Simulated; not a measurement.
# Na2C4Ag2N4, PBE: a self-consistent calculation at fixed positions

Program: an electronic-structure code (development build), plane waves with its own PAW datasets. The cell matches entry 2020359 of the Crystallography Open Database, at 1.024 times its volume per atom.

## Input

Lengths are in Å, energies in eV and positions fractional. Keys for the starting density, mixing and convergence are left out.

```yaml
crystal:
  lattice:
    - [0.0, 3.739108, 0.0]
    - [3.311782, -1.869554, 0.0]
    - [0.625358, 0.0, -17.470909]
  atoms:
    - { symbol: Na, position: [0.9611, 0.0, 0.25] }
    - { symbol: Na, position: [0.0389, 0.0, 0.75] }
    - { symbol: C, position: [0.8008, 0.3862, 0.8911] }
    - { symbol: C, position: [0.4146, 0.6138, 0.6089] }
    - { symbol: C, position: [0.1992, 0.6138, 0.1089] }
    - { symbol: C, position: [0.5854, 0.3862, 0.3911] }
    - { symbol: Ag, position: [0.5, 0.5, 0.5] }
    - { symbol: Ag, position: [0.0, 0.5, 0.0] }
    - { symbol: "N", position: [0.693, 0.3216, 0.8282] }
    - { symbol: "N", position: [0.3714, 0.6784, 0.6718] }
    - { symbol: "N", position: [0.307, 0.6784, 0.1718] }
    - { symbol: "N", position: [0.6286, 0.3216, 0.3282] }
kpoints:
  mp_grid: { grid: [6, 5, 1], shift: [0.5, 0.5, 0.5] }
magnetization:
  spin_polarized: false
scf:
  occupations: { method: fermi_dirac }
  lower_state_search: "off"
hamiltonian:
  pseudopotentials: { kind: paw }
  xc: pbe
basis:
  ecutwfc: 420
```

## Result

- Free energy: -20693.2248 eV per cell, -1724.4354 eV per atom (its zero depends on the PAW datasets)
- Energy extrapolated to zero smearing: -20693.2248 eV per cell
- Valence electrons: 92
- k-points at the start of the run: 15
- Spin: not polarised

Electrons near each atom are the smooth valence density's integral over a sphere (radii in Å: Na 1.40, C 1.06, Ag 1.40, N 1.02). The spheres may overlap, only waves up to 11 Å⁻¹ are summed, and the values aren't ionic charges.

| Atom | Electrons |
|---|---|
| Na 1 | 8.23 |
| Na 2 | 8.23 |
| C 3 | 4.62 |
| C 4 | 4.62 |
| C 5 | 4.62 |
| C 6 | 4.62 |
| Ag 7 | 18.24 |
| Ag 8 | 18.24 |
| N 9 | 5.33 |
| N 10 | 5.33 |
| N 11 | 5.33 |
| N 12 | 5.33 |

Long-wave Fourier components of the smooth valence density, as its integral over the cell times exp(-iG·r), in electrons:

| h k l | d, Å | Re | Im |
|---|---|---|---|
| 0 0 2 | 8.736 | 11.2 | 0.00 |
| 0 0 4 | 4.368 | 28.4 | 0.00 |
| 0 1 0 | 3.310 | -27.0 | 0.00 |
| 1 0 0 | 3.256 | 3.05 | 0.00 |
| 1 -1 0 | 3.256 | 3.05 | 0.00 |
| 1 0 1 | 3.211 | 32.6 | 0.00 |
| 1 -1 -1 | 3.211 | -32.6 | 0.00 |
| 1 0 -1 | 3.190 | 31.2 | 0.00 |
| 1 -1 1 | 3.190 | -31.2 | 0.00 |
| 0 1 2 | 3.132 | -21.0 | 0.00 |
| 1 0 2 | 3.068 | -25.6 | 0.00 |
| 1 -1 -2 | 3.068 | -25.6 | 0.00 |
| 0 1 -2 | 3.059 | -53.3 | 0.00 |
| 1 0 -2 | 3.033 | 6.52 | 0.00 |

This state isn't known to be the ground state.
